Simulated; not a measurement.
# F2O2KMn, r2SCAN with spin-orbit coupling: a self-consistent calculation at fixed positions

Program: an electronic-structure code (development build), plane waves with its own PAW datasets. The cell is a known structure type with other elements put in, at an estimated volume. It was generated, and needn't be a real material.

## Input

Lengths are in Å, energies in eV and positions fractional. Keys for the starting density, mixing and convergence are left out.

```yaml
crystal:
  lattice:
    - [1.243842, -3.79991, 0.0]
    - [0.0, 2.103529, -3.40024]
    - [5.182419, 3.79991, 0.0]
  atoms:
    - { symbol: F, position: [0.356, 0.644, 0.068] }
    - { symbol: F, position: [0.644, 0.356, 0.932] }
    - { symbol: O, position: [0.102, 0.898, 0.306] }
    - { symbol: O, position: [0.898, 0.102, 0.694] }
    - { symbol: K, position: [0.5, 0.5, 0.5] }
    - { symbol: Mn, position: [0.0, 0.0, 0.0], spin: 4.5, spin_axis: [-0.53599, -0.82778, -0.16584] }
kpoints:
  mp_grid: { grid: [5, 5, 3], shift: [0.0, 0.0, 0.0] }
magnetization:
  noncollinear: true
  spin_orbit: true
scf:
  occupations: { method: fermi_dirac, width: 0.1275 }
hamiltonian:
  pseudopotentials: { kind: paw_fr }
  xc: r2scan
basis:
  ecutwfc: 500
```

## Result

- Free energy: -8200.1362 eV per cell, -1366.6894 eV per atom (its zero depends on the PAW datasets)
- Energy extrapolated to zero smearing: -8200.0830 eV per cell
- Valence electrons: 50
- k-points at the start of the run: 38
- Spin: spinor wavefunctions
- Total spin moment of the cell: about (-1.1, -1.6, -0.3) μB

Electrons near each atom are the smooth valence density's integral over a sphere (radii in Å: F 0.96, O 0.95, K 1.40, Mn 1.40). The spheres may overlap, only waves up to 11 Å⁻¹ are summed, and the values aren't ionic charges. The spin moments are the program's own, under a smooth weight round each atom that overlaps its neighbours', so an atom can show some of a neighbour's spin and they needn't add up to the total.

| Atom | Electrons | Spin moment (x, y, z), μB |
|---|---|---|
| F 1 | 6.69 | -0.06, -0.10, -0.02 |
| F 2 | 6.69 | -0.06, -0.10, -0.02 |
| O 3 | 5.47 | 0.28, 0.43, 0.09 |
| O 4 | 5.47 | 0.28, 0.43, 0.09 |
| K 5 | 7.94 | 0.02, 0.02, 0.01 |
| Mn 6 | 14.45 | -1.71, -2.64, -0.53 |

Long-wave Fourier components of the smooth valence density, as its integral over the cell times exp(-iG·r), in electrons:

| h k l | d, Å | Re | Im |
|---|---|---|---|
| 0 0 1 | 5.997 | 13.9 | 0.00 |
| 0 1 0 | 3.400 | 5.54 | 0.00 |
| 1 0 0 | 3.400 | 5.54 | 0.00 |
| 1 -1 -1 | 3.400 | 5.54 | 0.00 |
| 0 1 1 | 3.232 | 15.9 | 0.00 |
| 1 -1 0 | 3.232 | 15.9 | 0.00 |
| 1 0 -1 | 3.232 | 15.9 | 0.00 |
| 0 0 2 | 2.999 | 15.6 | 0.00 |
| 1 0 1 | 2.744 | -2.00 | 0.00 |
| 0 1 -1 | 2.744 | -2.00 | 0.00 |
| 1 -1 -2 | 2.744 | -2.00 | 0.00 |
| 0 1 2 | 2.495 | -0.95 | 0.00 |
| 1 -1 1 | 2.495 | -0.95 | 0.00 |
| 1 0 -2 | 2.495 | -0.95 | 0.00 |

This state isn't known to be the ground state.
